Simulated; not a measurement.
# Al4SrO4I2Bi2Ba2, PBE: a self-consistent calculation at fixed positions

Program: an electronic-structure code (development build), plane waves with its own PAW datasets. The cell is a stack of two films. It was generated, and needn't be a real material.

## Input

Lengths are in Å, energies in eV and positions fractional. Keys for the starting density, mixing and convergence are left out.

```yaml
crystal:
  lattice:
    - [6.341407, 0.009998, -0.01584]
    - [-0.009744, -6.122642, -0.070476]
    - [-0.026102, 0.119164, 10.051158]
  atoms:
    - { symbol: Al, position: [0.104311, 0.574941, 0.150394] }
    - { symbol: Al, position: [0.096265, 0.070566, 0.15058] }
    - { symbol: Al, position: [0.751449, 0.782544, 0.087341] }
    - { symbol: Al, position: [0.445624, 0.841383, 0.189037] }
    - { symbol: Sr, position: [0.573522, 0.334301, 0.149763] }
    - { symbol: O, position: [0.164774, 0.369306, 0.735314] }
    - { symbol: O, position: [0.675599, 0.85137, 0.716951] }
    - { symbol: O, position: [0.696266, 0.368852, 0.706007] }
    - { symbol: O, position: [0.163576, 0.867604, 0.711597] }
    - { symbol: I, position: [0.402686, 0.111179, 0.408968] }
    - { symbol: I, position: [0.940115, 0.623836, 0.378787] }
    - { symbol: Bi, position: [0.926404, 0.120295, 0.619256] }
    - { symbol: Bi, position: [0.919249, 0.624168, 0.826798] }
    - { symbol: Ba, position: [0.379097, 0.130398, 0.848412] }
    - { symbol: Ba, position: [0.428206, 0.603658, 0.592202] }
kpoints:
  mp_grid: { grid: [3, 3, 2], shift: [0.0, 0.5, 0.0] }
magnetization:
  spin_polarized: false
scf:
  occupations: { method: fermi_dirac }
  lower_state_search: "off"
hamiltonian:
  pseudopotentials: { kind: paw }
  xc: pbe
basis:
  ecutwfc: 420
```

## Result

- Free energy: -59684.8017 eV per cell, -3978.9868 eV per atom (its zero depends on the PAW datasets)
- Energy extrapolated to zero smearing: -59684.7198 eV per cell
- Valence electrons: 130
- k-points at the start of the run: 10
- Spin: not polarised

Electrons near each atom are the smooth valence density's integral over a sphere (radii in Å: Al 1.40, Sr 1.40, O 0.95, I 1.40, Bi 1.40, Ba 1.40). The spheres may overlap, only waves up to 11 Å⁻¹ are summed, and the values aren't ionic charges.

| Atom | Electrons |
|---|---|
| Al 1 | 2.04 |
| Al 2 | 1.84 |
| Al 3 | 2.20 |
| Al 4 | 2.25 |
| Sr 5 | 8.09 |
| O 6 | 5.62 |
| O 7 | 5.54 |
| O 8 | 5.57 |
| O 9 | 5.57 |
| I 10 | 15.16 |
| I 11 | 15.16 |
| Bi 12 | 12.57 |
| Bi 13 | 12.61 |
| Ba 14 | 7.47 |
| Ba 15 | 7.43 |

Long-wave Fourier components of the smooth valence density, as its integral over the cell times exp(-iG·r), in electrons:

| h k l | d, Å | Re | Im |
|---|---|---|---|
| 0 0 1 | 10.049 | -24.3 | 21.8 |
| 1 0 0 | 6.341 | 7.21 | 3.36 |
| 0 1 0 | 6.121 | -2.79 | -2.22 |
| 1 0 -1 | 5.375 | -0.05 | -9.24 |
| 1 0 1 | 5.350 | -6.41 | 14.9 |
| 0 1 -1 | 5.283 | -5.10 | 0.25 |
| 0 1 1 | 5.174 | -7.70 | 3.60 |
| 0 0 2 | 5.024 | -22.6 | 2.87 |
| 1 -1 0 | 4.411 | -4.69 | -30.7 |
| 1 1 0 | 4.397 | -21.9 | 6.66 |
| 1 -1 1 | 4.059 | -13.1 | 4.18 |
| 1 1 -1 | 4.059 | -6.13 | -5.04 |
| 1 -1 -1 | 4.020 | 16.6 | -8.33 |
| 1 1 1 | 3.998 | 7.29 | 9.44 |

This state isn't known to be the ground state.
